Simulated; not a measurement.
# SrAu4In2, PBE: a self-consistent calculation at fixed positions

Program: an electronic-structure code (development build), plane waves with its own PAW datasets. The cell is a known structure type with other elements put in, then strained and with its atoms displaced. It was generated, and needn't be a real material.

## Input

Lengths are in Å, energies in eV and positions fractional. Keys for the starting density, mixing and convergence are left out.

```yaml
crystal:
  lattice:
    - [4.486929, -0.054822, 0.009328]
    - [-2.290942, 4.011952, 0.010867]
    - [0.048069, -2.624794, 7.955188]
  atoms:
    - { symbol: Sr, position: [0.013937, 0.008569, 0.035577] }
    - { symbol: Au, position: [0.090844, 0.272063, 0.426664] }
    - { symbol: Au, position: [0.944585, 0.79697, 0.613596] }
    - { symbol: Au, position: [0.39122, 0.871175, 0.271113] }
    - { symbol: Au, position: [0.552776, 0.111723, 0.719184] }
    - { symbol: In, position: [0.297621, 0.47613, 0.752663] }
    - { symbol: In, position: [0.832744, 0.573797, 0.260448] }
kpoints:
  mp_grid: { grid: [5, 5, 3], shift: [0.5, 0.5, 0.0] }
magnetization:
  spin_polarized: false
scf:
  occupations: { method: fermi_dirac }
  lower_state_search: "off"
hamiltonian:
  pseudopotentials: { kind: paw }
  xc: pbe
basis:
  ecutwfc: 420
```

## Result

- Free energy: -67335.0274 eV per cell, -9619.2896 eV per atom (its zero depends on the PAW datasets)
- Energy extrapolated to zero smearing: -67334.9889 eV per cell
- Valence electrons: 112
- k-points at the start of the run: 38
- Spin: not polarised

Electrons near each atom are the smooth valence density's integral over a sphere (radii in Å: Sr 1.40, Au 1.40, In 1.40). The spheres may overlap, only waves up to 11 Å⁻¹ are summed, and the values aren't ionic charges.

| Atom | Electrons |
|---|---|
| Sr 1 | 8.14 |
| Au 2 | 17.98 |
| Au 3 | 18.14 |
| Au 4 | 18.27 |
| Au 5 | 18.18 |
| In 6 | 11.86 |
| In 7 | 12.16 |

Long-wave Fourier components of the smooth valence density, as its integral over the cell times exp(-iG·r), in electrons:

| h k l | d, Å | Re | Im |
|---|---|---|---|
| 0 0 1 | 7.965 | -26.9 | 1.61 |
| 0 0 2 | 3.983 | -29.3 | -5.55 |
| 0 1 -1 | 3.924 | -7.95 | -0.14 |
| 1 -1 0 | 3.897 | -3.35 | -2.94 |
| 1 0 0 | 3.824 | 8.52 | -8.42 |
| 0 1 0 | 3.788 | 11.2 | 2.98 |
| 1 -1 1 | 3.750 | 1.01 | 5.27 |
| 1 0 -1 | 3.673 | -7.56 | 9.36 |
| 0 1 -2 | 3.302 | -14.0 | 0.05 |
| 1 -1 -1 | 3.295 | -3.82 | -7.84 |
| 1 0 1 | 3.259 | -13.3 | -4.46 |
| 0 1 1 | 3.072 | 8.87 | 3.86 |
| 1 -1 2 | 3.044 | 7.62 | 4.34 |
| 1 0 -2 | 2.996 | 17.5 | 3.58 |

This state isn't known to be the ground state.
